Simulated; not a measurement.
# Sb2F6P, a composed functional: a self-consistent calculation at fixed positions

Program: an electronic-structure code (development build), plane waves with its own PAW datasets. The cell is a crystal's, with a point defect. It was generated, and needn't be a real material.

## Input

Lengths are in Å, energies in eV and positions fractional. Keys for the starting density, mixing and convergence are left out.

```yaml
crystal:
  lattice:
    - [2.564043, 3.908931, -0.002494]
    - [2.532637, -3.888092, 0.017032]
    - [-0.021323, 0.019003, -7.611326]
  atoms:
    - { symbol: Sb, position: [0.21289, 0.785163, 0.751483] }
    - { symbol: Sb, position: [0.806904, 0.214365, 0.238511] }
    - { symbol: F, position: [0.608999, 0.707581, 0.753578] }
    - { symbol: F, position: [0.72774, 0.573321, 0.254162] }
    - { symbol: F, position: [0.021436, 0.409437, 0.916868] }
    - { symbol: F, position: [0.065063, 0.454756, 0.550675] }
    - { symbol: F, position: [0.42828, 0.011754, 0.042161] }
    - { symbol: F, position: [0.417317, 0.043628, 0.438978] }
    - { symbol: P, position: [0.529913, 0.474952, 0.564503] }
kpoints:
  mp_grid: { grid: [4, 4, 3], shift: [0.5, 0.5, 0.0] }
magnetization:
  spin_polarized: false
scf:
  occupations: { method: fermi_dirac }
  lower_state_search: "off"
hamiltonian:
  pseudopotentials: { kind: paw }
  xc: { exchange: { rpw86: 0.16, pbe: 0.84 }, correlation: pbe }
total_charge: 2
basis:
  ecutwfc: 420
```

## Result

- Free energy: -18606.6246 eV per cell, -2067.4027 eV per atom (its zero depends on the PAW datasets)
- Energy extrapolated to zero smearing: -18606.5502 eV per cell
- Valence electrons: 75
- k-points at the start of the run: 24
- Spin: not polarised

Electrons near each atom are the smooth valence density's integral over a sphere (radii in Å: Sb 1.40, F 0.96, P 1.39). The spheres may overlap, only waves up to 11 Å⁻¹ are summed, and the values aren't ionic charges.

| Atom | Electrons |
|---|---|
| Sb 1 | 12.84 |
| Sb 2 | 12.83 |
| F 3 | 6.75 |
| F 4 | 6.71 |
| F 5 | 6.62 |
| F 6 | 6.65 |
| F 7 | 6.59 |
| F 8 | 6.62 |
| P 9 | 4.43 |

Long-wave Fourier components of the smooth valence density, as its integral over the cell times exp(-iG·r), in electrons:

| h k l | d, Å | Re | Im |
|---|---|---|---|
| 0 0 1 | 7.611 | -2.74 | 2.68 |
| 1 0 0 | 4.282 | -1.09 | 0.95 |
| 0 1 0 | 4.250 | -3.90 | 0.99 |
| 1 -1 0 | 3.898 | -26.0 | -0.88 |
| 0 0 2 | 3.806 | -13.1 | 0.39 |
| 1 0 -1 | 3.735 | -18.8 | -0.35 |
| 1 0 1 | 3.729 | 22.2 | 4.06 |
| 0 1 -1 | 3.723 | 24.6 | 4.65 |
| 0 1 1 | 3.699 | -17.1 | -5.49 |
| 1 -1 1 | 3.477 | -6.67 | 2.61 |
| 1 -1 -1 | 3.463 | 0.56 | 1.34 |
| 1 0 -2 | 2.847 | -3.01 | -15.1 |
| 0 1 -2 | 2.846 | 2.62 | -11.8 |
| 1 0 2 | 2.842 | -1.18 | -12.5 |

This state isn't known to be the ground state.
